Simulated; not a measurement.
# Br8Cr4, a composed functional: a self-consistent calculation at fixed positions

Program: an electronic-structure code (development build), plane waves with its own PAW datasets. The cell is a known structure type with other elements put in, then strained and with its atoms displaced. It was generated, and needn't be a real material.

## Input

Lengths are in Å, energies in eV and positions fractional. Keys for the starting density, mixing and convergence are left out.

```yaml
crystal:
  lattice:
    - [5.971505, -0.001543, 0.019036]
    - [-2.987089, 5.173697, -0.02613]
    - [0.030972, -0.03121, 9.759945]
  atoms:
    - { symbol: Br, position: [0.826721, 0.680371, 0.248933] }
    - { symbol: Br, position: [0.160047, 0.823478, 0.750252] }
    - { symbol: Br, position: [0.347742, 0.166272, 0.242716] }
    - { symbol: Br, position: [0.171736, 0.35097, 0.7415] }
    - { symbol: Br, position: [0.835193, 0.170179, 0.238673] }
    - { symbol: Br, position: [0.676172, 0.837706, 0.743947] }
    - { symbol: Br, position: [0.998849, 0.008534, 0.006529] }
    - { symbol: Br, position: [0.012086, 0.010919, 0.504096] }
    - { symbol: Cr, position: [0.336986, 0.671078, 0.055526] }
    - { symbol: Cr, position: [0.654348, 0.321614, 0.559981] }
    - { symbol: Cr, position: [0.322458, 0.668717, 0.449882] }
    - { symbol: Cr, position: [0.660576, 0.329846, 0.937348] }
kpoints:
  mp_grid: { grid: [4, 4, 2], shift: [0.5, 0.0, 0.0] }
magnetization:
  spin_polarized: false
scf:
  occupations: { method: fermi_dirac }
  lower_state_search: "off"
hamiltonian:
  pseudopotentials: { kind: paw }
  xc: { exchange: r2scan, correlation: pbe }
basis:
  ecutwfc: 500
```

## Result

- Free energy: -35843.2663 eV per cell, -2986.9389 eV per atom (its zero depends on the PAW datasets)
- Energy extrapolated to zero smearing: -35842.8019 eV per cell
- Valence electrons: 112
- k-points at the start of the run: 16
- Spin: not polarised

Electrons near each atom are the smooth valence density's integral over a sphere (radii in Å: Br 1.40, Cr 1.40). The spheres may overlap, only waves up to 11 Å⁻¹ are summed, and the values aren't ionic charges.

| Atom | Electrons |
|---|---|
| Br 1 | 6.04 |
| Br 2 | 6.04 |
| Br 3 | 6.04 |
| Br 4 | 6.04 |
| Br 5 | 6.04 |
| Br 6 | 6.05 |
| Br 7 | 6.10 |
| Br 8 | 6.09 |
| Cr 9 | 12.45 |
| Cr 10 | 12.45 |
| Cr 11 | 12.45 |
| Cr 12 | 12.45 |

Long-wave Fourier components of the smooth valence density, as its integral over the cell times exp(-iG·r), in electrons:

| h k l | d, Å | Re | Im |
|---|---|---|---|
| 0 0 1 | 9.760 | -0.02 | 1.25 |
| 1 -1 0 | 5.173 | -8.74 | -0.12 |
| 0 1 0 | 5.173 | -6.76 | -0.40 |
| 1 0 0 | 5.171 | -8.79 | -0.80 |
| 0 0 2 | 4.880 | 14.9 | -3.14 |
| 1 -1 1 | 4.587 | 5.86 | -0.34 |
| 0 1 -1 | 4.583 | -5.39 | 1.23 |
| 1 0 1 | 4.573 | -5.46 | 0.93 |
| 1 0 -1 | 4.565 | 4.68 | 1.77 |
| 0 1 1 | 4.559 | 5.50 | -1.32 |
| 1 -1 -1 | 4.554 | -4.60 | 1.02 |
| 1 -1 2 | 3.565 | -10.2 | 0.03 |
| 0 1 -2 | 3.561 | -10.1 | 1.18 |
| 1 0 2 | 3.553 | -12.2 | -2.23 |

This state isn't known to be the ground state.
